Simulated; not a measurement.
# Re2O4Br3, revPBE0: a self-consistent calculation at fixed positions

Program: an electronic-structure code (development build), plane waves with its own PAW datasets. The system is an isolated atom, molecule or cluster in a periodic box.

## Input

Lengths are in Å, energies in eV and positions fractional. Keys for the starting density, mixing and convergence are left out.

```yaml
crystal:
  lattice:
    - [17.969855, 0.0, 0.0]
    - [0.0, 15.323289, 0.0]
    - [0.0, 0.0, 17.425989]
  atoms:
    - { symbol: Re, position: [0.433288238, 0.472134051, 0.553684927], spin: 2 }
    - { symbol: O, position: [0.421008774, 0.390162954, 0.504638562] }
    - { symbol: Br, position: [0.332700514, 0.546250727, 0.557004075] }
    - { symbol: O, position: [0.505273857, 0.546884649, 0.527937203] }
    - { symbol: O, position: [0.445665383, 0.448399639, 0.656915895] }
    - { symbol: Re, position: [0.586096664, 0.569905918, 0.414420196], spin: 2 }
    - { symbol: O, position: [0.634668638, 0.609837046, 0.343084105] }
    - { symbol: Br, position: [0.667299486, 0.602005252, 0.511017041] }
    - { symbol: Br, position: [0.610290745, 0.423806863, 0.431524992] }
kpoints:
  mp_grid: { grid: [1, 1, 1], shift: [0, 0, 0] }
magnetization:
  spin_polarized: true
scf:
  occupations: { method: methfessel_paxton, width: 0.1654 }
hamiltonian:
  pseudopotentials: { kind: paw }
  xc: revpbe0
basis:
  ecutwfc: 420
```

## Result

- Free energy: -32378.8139 eV per cell, -3597.6460 eV per atom (its zero depends on the PAW datasets)
- Energy extrapolated to zero smearing: -32378.8139 eV per cell
- Valence electrons: 75
- k-points at the start of the run: 1
- Spin: collinear
- Total spin moment of the cell: about 3.0 μB

Electrons near each atom are the smooth valence density's integral over a sphere (radii in Å: Re 1.40, O 0.95, Br 1.40). The spheres may overlap, only waves up to 11 Å⁻¹ are summed, and the values aren't ionic charges. The spin moments are the program's own, from other spheres that don't overlap.

| Atom | Electrons | Spin moment, μB |
|---|---|---|
| Re 1 | 15.72 | 0.02 |
| O 2 | 6.07 | 0.00 |
| Br 3 | 6.41 | 0.01 |
| O 4 | 5.69 | -0.02 |
| O 5 | 5.56 | 0.01 |
| Re 6 | 14.43 | 0.71 |
| O 7 | 5.83 | 0.06 |
| Br 8 | 6.26 | 0.09 |
| Br 9 | 6.25 | 0.09 |

Long-wave Fourier components of the smooth valence density, as its integral over the cell times exp(-iG·r), in electrons:

| h k l | d, Å | Re | Im |
|---|---|---|---|
| 1 0 0 | 17.970 | -58.8 | 6.11 |
| 0 0 1 | 17.426 | -64.0 | -1.44 |
| 0 1 0 | 15.323 | -65.8 | 6.33 |
| 1 0 1 | 12.510 | 64.6 | -3.98 |
| 1 0 -1 | 12.510 | 35.6 | -4.15 |
| 1 1 0 | 11.660 | 42.6 | -6.20 |
| 1 -1 0 | 11.660 | 61.4 | -1.03 |
| 0 1 1 | 11.507 | 62.5 | -4.92 |
| 0 1 -1 | 11.507 | 50.0 | -4.60 |
| 1 1 1 | 9.691 | -54.8 | 7.52 |
| 1 1 -1 | 9.691 | -19.0 | 0.39 |
| 1 -1 1 | 9.691 | -59.2 | -1.04 |
| 1 -1 -1 | 9.691 | -44.4 | 1.93 |
| 2 0 0 | 8.985 | 23.2 | -6.07 |

This state isn't known to be the ground state.
